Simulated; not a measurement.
# Se2Fe2, PBE with spin-orbit coupling: a self-consistent calculation at fixed positions

Program: an electronic-structure code (development build), plane waves with its own PAW datasets. The cell is strained, with displaced atoms. It was generated, and needn't be a real material.

## Input

Lengths are in Å, energies in eV and positions fractional. Keys for the starting density, mixing and convergence are left out.

```yaml
crystal:
  lattice:
    - [3.8574, -0.019243, 0.004271]
    - [-0.019243, 3.854748, 0.016552]
    - [0.006229, 0.024139, 5.601836]
  atoms:
    - { symbol: Se, position: [0.006064, 0.469682, 0.266] }
    - { symbol: Se, position: [0.494976, 0.019117, 0.757722] }
    - { symbol: Fe, position: [0.981366, 0.07354, 0.959547], spin: 4, spin_axis: [0.00111, 0.00431, 0.99999] }
    - { symbol: Fe, position: [0.518472, 0.494557, 0.014245], spin: -4, spin_axis: [0.00111, 0.00431, 0.99999] }
kpoints:
  mp_grid: { grid: [5, 5, 3], shift: [0.0, 0.0, 0.0] }
magnetization:
  noncollinear: true
  spin_orbit: true
scf:
  occupations: { method: fermi_dirac }
hamiltonian:
  pseudopotentials: { kind: paw_fr }
  xc: pbe
basis:
  ecutwfc: 420
```

## Result

- Free energy: -19900.2967 eV per cell, -4975.0742 eV per atom (its zero depends on the PAW datasets)
- Energy extrapolated to zero smearing: -19900.2339 eV per cell
- Valence electrons: 64
- k-points at the start of the run: 75
- Spin: spinor wavefunctions
- Total spin moment of the cell: about (-0.1, 0.0, 0.0) μB

Electrons near each atom are the smooth valence density's integral over a sphere (radii in Å: Se 1.40, Fe 1.40). The spheres may overlap, only waves up to 11 Å⁻¹ are summed, and the values aren't ionic charges. The spin moments are the program's own, under a smooth weight round each atom that overlaps its neighbours', so an atom can show some of a neighbour's spin and they needn't add up to the total.

| Atom | Electrons | Spin moment (x, y, z), μB |
|---|---|---|
| Se 1 | 15.10 | -0.01, 0.00, 0.00 |
| Se 2 | 15.36 | -0.04, 0.01, 0.00 |
| Fe 3 | 15.98 | -1.95, 0.55, 0.12 |
| Fe 4 | 15.83 | 1.92, -0.54, -0.12 |

Long-wave Fourier components of the smooth valence density, as the integral over the cell of the density times exp(-iG·r), in electrons:

| h k l | d, Å | Re | Im |
|---|---|---|---|
| 0 0 1 | 5.602 | 27.4 | 2.36 |
| 1 0 0 | 3.857 | -0.01 | 2.15 |
| 0 1 0 | 3.854 | -1.22 | -10.1 |
| 0 1 1 | 3.188 | 0.63 | 20.5 |
| 1 0 1 | 3.180 | -2.29 | -15.7 |
| 1 0 -1 | 3.174 | -1.69 | 21.1 |
| 0 1 -1 | 3.163 | -0.41 | -31.2 |
| 0 0 2 | 2.801 | -0.14 | 6.48 |
| 1 -1 0 | 2.740 | -0.36 | 5.07 |
| 1 1 0 | 2.713 | 0.68 | -5.16 |
| 1 -1 -1 | 2.466 | 16.4 | 2.51 |
| 1 -1 1 | 2.457 | 20.4 | 4.57 |
| 1 1 1 | 2.449 | 18.0 | -2.55 |
| 1 1 -1 | 2.434 | 20.9 | -5.24 |

This state isn't known to be the ground state.
